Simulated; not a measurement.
# SrF6Cr, PBE +U: a self-consistent calculation at fixed positions

Program: an electronic-structure code (development build), plane waves with its own PAW datasets. The cell is strained, with displaced atoms. It was generated, and needn't be a real material.

## Input

Lengths are in Å, energies in eV and positions fractional. Keys for the starting density, mixing and convergence are left out.

```yaml
crystal:
  lattice:
    - [3.697193, 2.065063, 2.191342]
    - [-3.828205, 2.117481, 2.34788]
    - [-0.02011, -4.172769, 2.260843]
  atoms:
    - { symbol: Sr, position: [0.508645, 0.523089, 0.522241] }
    - { symbol: F, position: [0.261695, 0.879223, 0.258169] }
    - { symbol: F, position: [0.26145, 0.254009, 0.898232] }
    - { symbol: F, position: [0.878804, 0.264862, 0.27034] }
    - { symbol: F, position: [0.738626, 0.121623, 0.738916] }
    - { symbol: F, position: [0.113528, 0.722898, 0.736474] }
    - { symbol: F, position: [0.762123, 0.760382, 0.115614] }
    - { symbol: Cr, position: [0.014659, 0.998132, 0.976098] }
kpoints:
  mp_grid: { grid: [4, 4, 4], shift: [0.0, 0.5, 0.0] }
magnetization:
  spin_polarized: true
scf:
  occupations: { method: fermi_dirac }
hamiltonian:
  pseudopotentials: { kind: paw }
  xc: pbe
  hubbard:
    projectors: all-electron-ortho-atomic
    sites: [{ species: Cr, l: d, u_eff: 6.02 }]
basis:
  ecutwfc: 420
```

## Result

- Free energy: -11773.7425 eV per cell, -1471.7178 eV per atom (its zero depends on the PAW datasets)
- Energy extrapolated to zero smearing: -11773.7418 eV per cell
- Valence electrons: 66
- k-points at the start of the run: 32
- Spin: collinear
- Total spin moment of the cell: about 2.0 μB

Electrons near each atom are the smooth valence density's integral over a sphere (radii in Å: Sr 1.40, F 0.96, Cr 1.40). The spheres may overlap, only waves up to 11 Å⁻¹ are summed, and the values aren't ionic charges. The spin moments are the program's own, from other spheres that don't overlap.

| Atom | Electrons | Spin moment, μB |
|---|---|---|
| Sr 1 | 7.89 | 0.00 |
| F 2 | 6.71 | -0.03 |
| F 3 | 6.79 | -0.02 |
| F 4 | 6.68 | -0.03 |
| F 5 | 6.72 | -0.02 |
| F 6 | 6.74 | 0.00 |
| F 7 | 6.74 | -0.02 |
| Cr 8 | 15.26 | 1.59 |

Eigenvalues of the Hubbard occupation matrices (spin up; spin down):

- Cr 8 3d: 0.30 0.34 0.38 0.97 0.98; 0.11 0.13 0.17 0.26 0.30

Long-wave Fourier components of the smooth valence density, as its integral over the cell times exp(-iG·r), in electrons:

| h k l | d, Å | Re | Im |
|---|---|---|---|
| 0 1 0 | 4.785 | 12.4 | 1.02 |
| 0 0 1 | 4.600 | 12.1 | 2.07 |
| 1 0 0 | 4.582 | 13.0 | -0.35 |
| 1 -1 0 | 3.760 | 9.62 | -0.74 |
| 0 1 -1 | 3.673 | 11.5 | -0.55 |
| 1 0 -1 | 3.629 | 10.8 | -2.17 |
| 0 1 1 | 3.047 | 16.9 | -0.59 |
| 1 1 0 | 2.990 | 15.9 | -0.02 |
| 1 0 1 | 2.964 | 15.9 | -1.23 |
| 1 -1 -1 | 2.938 | 14.2 | -3.32 |
| 1 -1 1 | 2.885 | 13.9 | -0.29 |
| 1 1 -1 | 2.847 | 11.7 | -0.54 |
| 0 2 0 | 2.393 | -7.04 | -0.65 |
| 1 -2 0 | 2.349 | -9.60 | -1.42 |

This state isn't known to be the ground state.
